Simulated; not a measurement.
# O6Zn2CuTe, r2SCAN: a self-consistent calculation at fixed positions

Program: an electronic-structure code (development build), plane waves with its own PAW datasets. The cell is a known structure type with other elements put in, at an estimated volume. It was generated, and needn't be a real material.

## Input

Lengths are in Å, energies in eV and positions fractional. Keys for the starting density, mixing and convergence are left out.

```yaml
crystal:
  lattice:
    - [0.0, 4.968078, 0.0]
    - [4.968078, 0.0, 0.0]
    - [2.484039, 2.484039, -3.872517]
  atoms:
    - { symbol: O, position: [0.206, 0.297, 0.0] }
    - { symbol: O, position: [0.297, 0.794, 0.0] }
    - { symbol: O, position: [0.794, 0.703, 0.0] }
    - { symbol: O, position: [0.703, 0.206, 0.0] }
    - { symbol: O, position: [0.28, 0.28, 0.44] }
    - { symbol: O, position: [0.72, 0.72, 0.56] }
    - { symbol: Zn, position: [0.75, 0.25, 0.5] }
    - { symbol: Zn, position: [0.25, 0.75, 0.5] }
    - { symbol: Cu, position: [0.0, 0.0, 0.0] }
    - { symbol: Te, position: [0.5, 0.5, 0.0] }
kpoints:
  mp_grid: { grid: [4, 4, 5], shift: [0.0, 0.0, 0.0] }
magnetization:
  spin_polarized: false
scf:
  occupations: { method: fermi_dirac }
  lower_state_search: "off"
hamiltonian:
  pseudopotentials: { kind: paw }
  xc: r2scan
basis:
  ecutwfc: 500
```

## Result

- Free energy: -23677.5709 eV per cell, -2367.7571 eV per atom (its zero depends on the PAW datasets)
- Energy extrapolated to zero smearing: -23677.5189 eV per cell
- Valence electrons: 95
- k-points at the start of the run: 42
- Spin: not polarised

Electrons near each atom are the smooth valence density's integral over a sphere (radii in Å: O 0.95, Zn 1.40, Cu 1.40, Te 1.40). The spheres may overlap, only waves up to 11 Å⁻¹ are summed, and the values aren't ionic charges.

| Atom | Electrons |
|---|---|
| O 1 | 5.98 |
| O 2 | 5.98 |
| O 3 | 5.98 |
| O 4 | 5.98 |
| O 5 | 5.98 |
| O 6 | 5.98 |
| Zn 7 | 10.77 |
| Zn 8 | 10.77 |
| Cu 9 | 20.48 |
| Te 10 | 17.84 |

Long-wave Fourier components of the smooth valence density, as its integral over the cell times exp(-iG·r), in electrons:

| h k l | d, Å | Re | Im |
|---|---|---|---|
| 0 1 0 | 4.182 | 2.61 | 0.00 |
| 0 1 1 | 4.182 | 2.61 | 0.00 |
| 1 0 0 | 4.182 | 2.61 | 0.00 |
| 1 0 1 | 4.182 | 2.61 | 0.00 |
| 0 0 1 | 3.873 | 19.1 | 0.00 |
| 1 1 1 | 3.513 | 16.0 | 0.00 |
| 1 -1 0 | 3.513 | 16.0 | 0.00 |
| 1 1 0 | 2.602 | 28.0 | 0.00 |
| 1 1 2 | 2.602 | 28.0 | 0.00 |
| 1 -1 1 | 2.602 | 28.0 | 0.00 |
| 1 -1 -1 | 2.602 | 28.0 | 0.00 |
| 0 2 1 | 2.484 | 30.6 | 0.00 |
| 2 0 1 | 2.484 | 30.6 | 0.00 |
| 0 1 2 | 2.291 | 9.15 | 0.00 |

This state isn't known to be the ground state.
